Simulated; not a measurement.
# BrH5, a composed functional: a self-consistent calculation at fixed positions

Program: an electronic-structure code (development build), plane waves with its own PAW datasets. The system is an isolated atom, molecule or cluster in a periodic box.

## Input

Lengths are in Å, energies in eV and positions fractional. Keys for the starting density, mixing and convergence are left out.

```yaml
crystal:
  lattice:
    - [12.175541, 0.0, 0.0]
    - [0.0, 12.175541, 0.0]
    - [0.0, 0.0, 12.175541]
  atoms:
    - { symbol: Br, position: [0.5, 0.5, 0.5] }
    - { symbol: H, position: [0.616639595, 0.5, 0.5] }
    - { symbol: H, position: [0.441680202, 0.601012853, 0.5] }
    - { symbol: H, position: [0.441680202, 0.398987147, 0.5] }
    - { symbol: H, position: [0.5, 0.5, 0.616639595] }
    - { symbol: H, position: [0.5, 0.5, 0.383360405] }
kpoints:
  mp_grid: { grid: [1, 1, 1], shift: [0, 0, 0] }
magnetization:
  spin_polarized: false
scf:
  occupations: { method: fermi_dirac, width: 0.0391 }
hamiltonian:
  pseudopotentials: { kind: paw }
  xc: { preset: r2scan0, exx: 0.329 }
basis:
  ecutwfc: 500
```

## Result

- Free energy: -2858.4515 eV per cell, -476.4086 eV per atom (its zero depends on the PAW datasets)
- Valence electrons: 12
- k-points at the start of the run: 1
- Spin: not polarised

Electrons near each atom are the smooth valence density's integral over a sphere (radii in Å: Br 1.40, H 0.66). The spheres may overlap, only waves up to 11 Å⁻¹ are summed, and the values aren't ionic charges.

| Atom | Electrons |
|---|---|
| Br 1 | 7.21 |
| H 2 | 0.74 |
| H 3 | 0.74 |
| H 4 | 0.74 |
| H 5 | 0.83 |
| H 6 | 0.83 |

Long-wave Fourier components of the smooth valence density, as its integral over the cell times exp(-iG·r), in electrons:

| h k l | d, Å | Re | Im |
|---|---|---|---|
| 0 0 1 | 12.175 | -10.8 | 0.00 |
| 0 1 0 | 12.175 | -11.0 | 0.00 |
| 1 0 0 | 12.175 | -11.0 | -0.06 |
| 0 1 1 | 8.609 | 9.82 | 0.00 |
| 0 1 -1 | 8.609 | 9.82 | 0.00 |
| 1 0 1 | 8.609 | 9.82 | 0.05 |
| 1 0 -1 | 8.609 | 9.82 | 0.05 |
| 1 1 0 | 8.609 | 10.1 | -0.10 |
| 1 -1 0 | 8.609 | 10.1 | -0.10 |
| 1 1 1 | 7.030 | -8.99 | 0.10 |
| 1 1 -1 | 7.030 | -8.99 | 0.10 |
| 1 -1 1 | 7.030 | -8.99 | 0.10 |
| 1 -1 -1 | 7.030 | -8.99 | 0.10 |
| 0 0 2 | 6.088 | 7.89 | 0.00 |

This state isn't known to be the ground state.
